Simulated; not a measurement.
# Pd2Ti, PBE: a self-consistent calculation at fixed positions

Program: an electronic-structure code (development build), plane waves with its own PAW datasets. The cell is a known structure type with other elements put in, then strained and with its atoms displaced. It was generated, and needn't be a real material.

## Input

Lengths are in Å, energies in eV and positions fractional. Keys for the starting density, mixing and convergence are left out.

```yaml
crystal:
  lattice:
    - [0.039355, -0.078368, 3.835826]
    - [2.735717, 0.017355, 0.027633]
    - [1.374216, 4.031325, -1.986644]
  atoms:
    - { symbol: Pd, position: [0.340946, 0.678283, 0.697768] }
    - { symbol: Pd, position: [0.651848, 0.353972, 0.301776] }
    - { symbol: Ti, position: [0.001332, 0.949948, 0.017746] }
kpoints:
  mp_grid: { grid: [5, 7, 5], shift: [0.0, 0.0, 0.5] }
magnetization:
  spin_polarized: false
scf:
  occupations: { method: fermi_dirac }
  lower_state_search: "off"
hamiltonian:
  pseudopotentials: { kind: paw }
  xc: pbe
basis:
  ecutwfc: 420
```

## Result

- Free energy: -16446.4210 eV per cell, -5482.1403 eV per atom (its zero depends on the PAW datasets)
- Energy extrapolated to zero smearing: -16446.3818 eV per cell
- Valence electrons: 48
- k-points at the start of the run: 88
- Spin: not polarised

Electrons near each atom are the smooth valence density's integral over a sphere (radii in Å: Pd 1.40, Ti 1.40). The spheres may overlap, only waves up to 11 Å⁻¹ are summed, and the values aren't ionic charges.

| Atom | Electrons |
|---|---|
| Pd 1 | 17.67 |
| Pd 2 | 17.70 |
| Ti 3 | 11.25 |

Long-wave Fourier components of the smooth valence density, as its integral over the cell times exp(-iG·r), in electrons:

| h k l | d, Å | Re | Im |
|---|---|---|---|
| 0 0 1 | 3.981 | -0.15 | -0.99 |
| 1 0 -1 | 3.511 | -7.60 | 0.52 |
| 1 0 0 | 3.399 | -6.28 | -0.39 |
| 0 1 1 | 2.598 | -6.72 | 2.60 |
| 0 1 0 | 2.576 | -4.55 | 3.06 |
| 1 1 0 | 2.248 | 22.5 | 0.30 |
| 1 0 -2 | 2.225 | 21.5 | 1.49 |
| 1 -1 -1 | 2.205 | 22.0 | 0.93 |
| 1 0 1 | 2.141 | 20.8 | -0.25 |
| 0 0 2 | 1.990 | -6.97 | -1.11 |
| 1 1 -1 | 1.969 | -0.85 | 2.33 |
| 1 -1 -2 | 1.958 | 1.44 | -0.86 |
| 1 1 1 | 1.947 | 0.60 | 1.20 |
| 0 1 2 | 1.918 | 17.3 | -0.84 |

This state isn't known to be the ground state.
